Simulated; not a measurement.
# Ca4Si4Mg4, PBE: a self-consistent calculation at fixed positions

Program: an electronic-structure code (development build), plane waves with its own PAW datasets. The cell is strained, with displaced atoms. It was generated, and needn't be a real material.

## Input

Lengths are in Å, energies in eV and positions fractional. Keys for the starting density, mixing and convergence are left out.

```yaml
crystal:
  lattice:
    - [7.736985, 0.020439, 0.018203]
    - [0.012105, 4.591662, -0.040664]
    - [0.020248, -0.076373, 8.504022]
  atoms:
    - { symbol: Ca, position: [0.024757, 0.233406, 0.694546] }
    - { symbol: Ca, position: [0.480349, 0.74657, 0.187159] }
    - { symbol: Ca, position: [0.507811, 0.252136, 0.836409] }
    - { symbol: Ca, position: [0.973007, 0.729451, 0.308591] }
    - { symbol: Si, position: [0.266872, 0.24832, 0.370186] }
    - { symbol: Si, position: [0.220549, 0.681162, 0.863908] }
    - { symbol: Si, position: [0.765507, 0.27599, 0.109051] }
    - { symbol: Si, position: [0.732406, 0.772567, 0.630658] }
    - { symbol: Mg, position: [0.134994, 0.225425, 0.076483] }
    - { symbol: Mg, position: [0.350585, 0.748387, 0.559766] }
    - { symbol: Mg, position: [0.66879, 0.270994, 0.424169] }
    - { symbol: Mg, position: [0.86553, 0.774272, 0.936066] }
kpoints:
  mp_grid: { grid: [3, 4, 2], shift: [0.5, 0.0, 0.5] }
magnetization:
  spin_polarized: false
scf:
  occupations: { method: fermi_dirac }
  lower_state_search: "off"
hamiltonian:
  pseudopotentials: { kind: paw }
  xc: pbe
basis:
  ecutwfc: 420
```

## Result

- Free energy: -17510.1535 eV per cell, -1459.1795 eV per atom (its zero depends on the PAW datasets)
- Energy extrapolated to zero smearing: -17510.1292 eV per cell
- Valence electrons: 96
- k-points at the start of the run: 12
- Spin: not polarised

Electrons near each atom are the smooth valence density's integral over a sphere (radii in Å: Ca 1.40, Si 1.40, Mg 1.40). The spheres may overlap, only waves up to 11 Å⁻¹ are summed, and the values aren't ionic charges.

| Atom | Electrons |
|---|---|
| Ca 1 | 8.42 |
| Ca 2 | 8.38 |
| Ca 3 | 8.39 |
| Ca 4 | 8.41 |
| Si 5 | 3.12 |
| Si 6 | 3.16 |
| Si 7 | 3.17 |
| Si 8 | 3.08 |
| Mg 9 | 8.91 |
| Mg 10 | 8.85 |
| Mg 11 | 8.84 |
| Mg 12 | 8.93 |

Long-wave Fourier components of the smooth valence density, as the integral over the cell of the density times exp(-iG·r), in electrons:

| h k l | d, Å | Re | Im |
|---|---|---|---|
| 0 0 1 | 8.503 | 1.90 | -1.62 |
| 1 0 0 | 7.737 | 2.37 | 0.09 |
| 1 0 1 | 5.736 | 8.71 | 0.57 |
| 1 0 -1 | 5.709 | 5.82 | -0.34 |
| 0 1 0 | 4.591 | -0.18 | -0.18 |
| 0 0 2 | 4.252 | 1.73 | 1.77 |
| 0 1 -1 | 4.070 | -3.82 | -3.18 |
| 0 1 1 | 4.010 | 7.98 | 0.18 |
| 1 1 0 | 3.958 | 2.29 | -0.99 |
| 1 -1 0 | 3.939 | 1.70 | 0.39 |
| 2 0 0 | 3.868 | 9.91 | 1.62 |
| 1 0 2 | 3.734 | -14.7 | -0.24 |
| 1 0 -2 | 3.718 | 12.4 | 2.34 |
| 1 1 -1 | 3.606 | -12.3 | 2.55 |

This state isn't known to be the ground state.
